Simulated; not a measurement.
# AuS2Cr, HSE06: a self-consistent calculation at fixed positions

Program: an electronic-structure code (development build), plane waves with its own PAW datasets. The cell is a known structure type with other elements put in, at an estimated volume. It was generated, and needn't be a real material.

## Input

Lengths are in Å, energies in eV and positions fractional. Keys for the starting density, mixing and convergence are left out.

```yaml
crystal:
  lattice:
    - [1.722095, 2.982755, 0.0]
    - [-1.722095, 2.982755, 0.0]
    - [0.0, -1.988504, 6.756025]
  atoms:
    - { symbol: Au, position: [0.0, 0.0, 0.0], spin: 0.0 }
    - { symbol: S, position: [0.142, 0.142, 0.426], spin: 0.0 }
    - { symbol: S, position: [0.26, 0.26, 0.78], spin: 0.0 }
    - { symbol: Cr, position: [0.858, 0.858, 0.574], spin: 3.0 }
kpoints:
  mp_grid: { grid: [6, 6, 3], shift: [0, 0, 0] }
magnetization:
  spin_polarized: true
scf:
  occupations: { method: fermi_dirac }
hamiltonian:
  pseudopotentials: { kind: paw }
  xc: hse06
basis:
  ecutwfc: 420
```

## Result

- Free energy: -18333.7644 eV per cell, -4583.4411 eV per atom (its zero depends on the PAW datasets)
- Energy extrapolated to zero smearing: -18333.7597 eV per cell
- Valence electrons: 45
- k-points at the start of the run: 34
- Spin: collinear
- Total spin moment of the cell: about 3.0 μB

Electrons near each atom are the smooth valence density's integral over a sphere (radii in Å: Au 1.40, S 1.32, Cr 1.40). The spheres may overlap, only waves up to 11 Å⁻¹ are summed, and the values aren't ionic charges. The spin moments are the program's own, from other spheres that don't overlap.

| Atom | Electrons | Spin moment, μB |
|---|---|---|
| Au 1 | 17.85 | 0.01 |
| S 2 | 5.68 | -0.12 |
| S 3 | 5.72 | -0.01 |
| Cr 4 | 13.88 | 2.66 |

Long-wave Fourier components of the smooth valence density, as its integral over the cell times exp(-iG·r), in electrons:

| h k l | d, Å | Re | Im |
|---|---|---|---|
| 0 0 1 | 6.756 | 2.17 | 8.37 |
| 0 0 2 | 3.378 | 17.9 | -4.41 |
| 0 1 0 | 2.951 | 18.8 | 2.73 |
| 1 0 0 | 2.951 | 18.8 | 2.73 |
| 1 1 -1 | 2.951 | 18.8 | -2.73 |
| 0 1 -1 | 2.861 | 6.41 | -6.82 |
| 1 0 -1 | 2.861 | 6.41 | -6.82 |
| 1 1 0 | 2.861 | 6.41 | 6.82 |
| 0 1 1 | 2.571 | 2.53 | -3.10 |
| 1 0 1 | 2.571 | 2.53 | -3.10 |
| 1 1 -2 | 2.571 | 2.53 | 3.10 |
| 0 1 -2 | 2.402 | 6.50 | 7.64 |
| 1 0 -2 | 2.402 | 6.50 | 7.64 |
| 1 1 1 | 2.402 | 6.51 | -7.64 |

This state isn't known to be the ground state. A hybrid can settle in a wrong state on a partly filled d or f shell, so these values are doubtful.
